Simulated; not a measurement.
# LiRh, PBE: a self-consistent calculation at fixed positions

Program: an electronic-structure code (development build), plane waves with its own PAW datasets. The cell is a known structure type with other elements put in, at an estimated volume. It was generated, and needn't be a real material.

## Input

Lengths are in Å, energies in eV and positions fractional. Keys for the starting density, mixing and convergence are left out.

```yaml
crystal:
  lattice:
    - [2.92264851, 0.0, 0.0]
    - [0.0, 2.92264851, 0.0]
    - [0.0, 0.0, 2.92264851]
  atoms:
    - { symbol: Li, position: [0.0, 0.0, 0.0] }
    - { symbol: Rh, position: [0.5, 0.5, 0.5], spin: 1, spin_axis: [1.0, 0.0, 0.0] }
kpoints:
  mp_grid: { grid: [6, 6, 6], shift: [0.5, 0.5, 0.5] }
magnetization:
  noncollinear: true
  spin_orbit: false
  spin_spiral: { q: [0.0, 0.0, 0.0] }
scf:
  occupations: { method: fermi_dirac, width: 0.1146 }
hamiltonian:
  pseudopotentials: { kind: paw }
  xc: pbe
basis:
  ecutwfc: 420
```

## Result

- Free energy: -6607.5477 eV per cell, -3303.7738 eV per atom (its zero depends on the PAW datasets)
- Energy extrapolated to zero smearing: -6607.5032 eV per cell
- Valence electrons: 20
- k-points at the start of the run: 10
- Spin: spinor wavefunctions, with every site's spin moment under 0.01 μB

Electrons near each atom are the smooth valence density's integral over a sphere (radii in Å: Li 1.40, Rh 1.40). The spheres may overlap, only waves up to 11 Å⁻¹ are summed, and the values aren't ionic charges.

| Atom | Electrons |
|---|---|
| Li 1 | 3.52 |
| Rh 2 | 16.16 |

Long-wave Fourier components of the smooth valence density, as the integral over the cell of the density times exp(-iG·r), in electrons:

| h k l | d, Å | Re | Im |
|---|---|---|---|
| 0 0 1 | 2.923 | -8.58 | 0.00 |
| 0 1 0 | 2.923 | -8.58 | 0.00 |
| 1 0 0 | 2.923 | -8.58 | 0.00 |
| 0 1 1 | 2.067 | 8.53 | 0.00 |
| 0 1 -1 | 2.067 | 8.53 | 0.00 |
| 1 0 1 | 2.067 | 8.53 | 0.00 |
| 1 0 -1 | 2.067 | 8.53 | 0.00 |
| 1 1 0 | 2.067 | 8.53 | 0.00 |
| 1 -1 0 | 2.067 | 8.53 | 0.00 |
| 1 1 1 | 1.687 | -3.64 | 0.00 |
| 1 1 -1 | 1.687 | -3.64 | 0.00 |
| 1 -1 1 | 1.687 | -3.64 | 0.00 |
| 1 -1 -1 | 1.687 | -3.64 | 0.00 |
| 0 0 2 | 1.461 | 4.70 | 0.00 |

This state isn't known to be the ground state.
